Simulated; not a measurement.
# CeHg2, r2SCAN: a self-consistent calculation at fixed positions

Program: an electronic-structure code (development build), plane waves with its own PAW datasets. The cell is a known structure type with other elements put in, then strained and with its atoms displaced. It was generated, and needn't be a real material.

## Input

Lengths are in Å, energies in eV and positions fractional. Keys for the starting density, mixing and convergence are left out.

```yaml
crystal:
  lattice:
    - [4.943922, -0.021941, -0.044835]
    - [-2.490963, 4.301684, 0.033292]
    - [-0.033423, 0.009361, 3.628474]
  atoms:
    - { symbol: Ce, position: [0.010658, 0.001863, 0.987036] }
    - { symbol: Hg, position: [0.335105, 0.67471, 0.485642] }
    - { symbol: Hg, position: [0.667423, 0.324855, 0.504035] }
kpoints:
  mp_grid: { grid: [4, 4, 5], shift: [0.0, 0.0, 0.5] }
magnetization:
  spin_polarized: false
scf:
  occupations: { method: fermi_dirac, width: 0.0257 }
  lower_state_search: "off"
hamiltonian:
  pseudopotentials: { kind: paw }
  xc: r2scan
basis:
  ecutwfc: 500
```

## Result

- Free energy: -34246.4190 eV per cell, -11415.4730 eV per atom (its zero depends on the PAW datasets)
- Energy extrapolated to zero smearing: -34246.4095 eV per cell
- Valence electrons: 52
- k-points at the start of the run: 42
- Spin: not polarised

Electrons near each atom are the smooth valence density's integral over a sphere (radii in Å: Ce 1.40, Hg 1.40). The spheres may overlap, only waves up to 11 Å⁻¹ are summed, and the values aren't ionic charges.

| Atom | Electrons |
|---|---|
| Ce 1 | 9.25 |
| Hg 2 | 18.71 |
| Hg 3 | 18.71 |

Long-wave Fourier components of the smooth valence density, as the integral over the cell of the density times exp(-iG·r), in electrons:

| h k l | d, Å | Re | Im |
|---|---|---|---|
| 1 -1 0 | 4.300 | -9.86 | -0.24 |
| 0 1 0 | 4.290 | -7.12 | -0.10 |
| 1 0 0 | 4.267 | -8.65 | -0.36 |
| 0 0 1 | 3.628 | -22.8 | -0.44 |
| 1 -1 -1 | 2.798 | 15.4 | -1.02 |
| 1 0 -1 | 2.782 | 16.7 | -1.10 |
| 0 1 1 | 2.777 | 15.6 | 0.67 |
| 0 1 -1 | 2.764 | 13.1 | -0.65 |
| 1 -1 1 | 2.748 | 17.4 | 0.42 |
| 1 0 1 | 2.746 | 14.2 | 0.31 |
| 1 -2 0 | 2.485 | 23.7 | -0.35 |
| 2 -1 0 | 2.472 | 23.6 | -0.73 |
| 1 1 0 | 2.466 | 23.5 | -0.37 |
| 2 -2 0 | 2.150 | -5.06 | -0.10 |

This state isn't known to be the ground state. Spin polarisation was switched off, and a magnetic state may lie much lower.
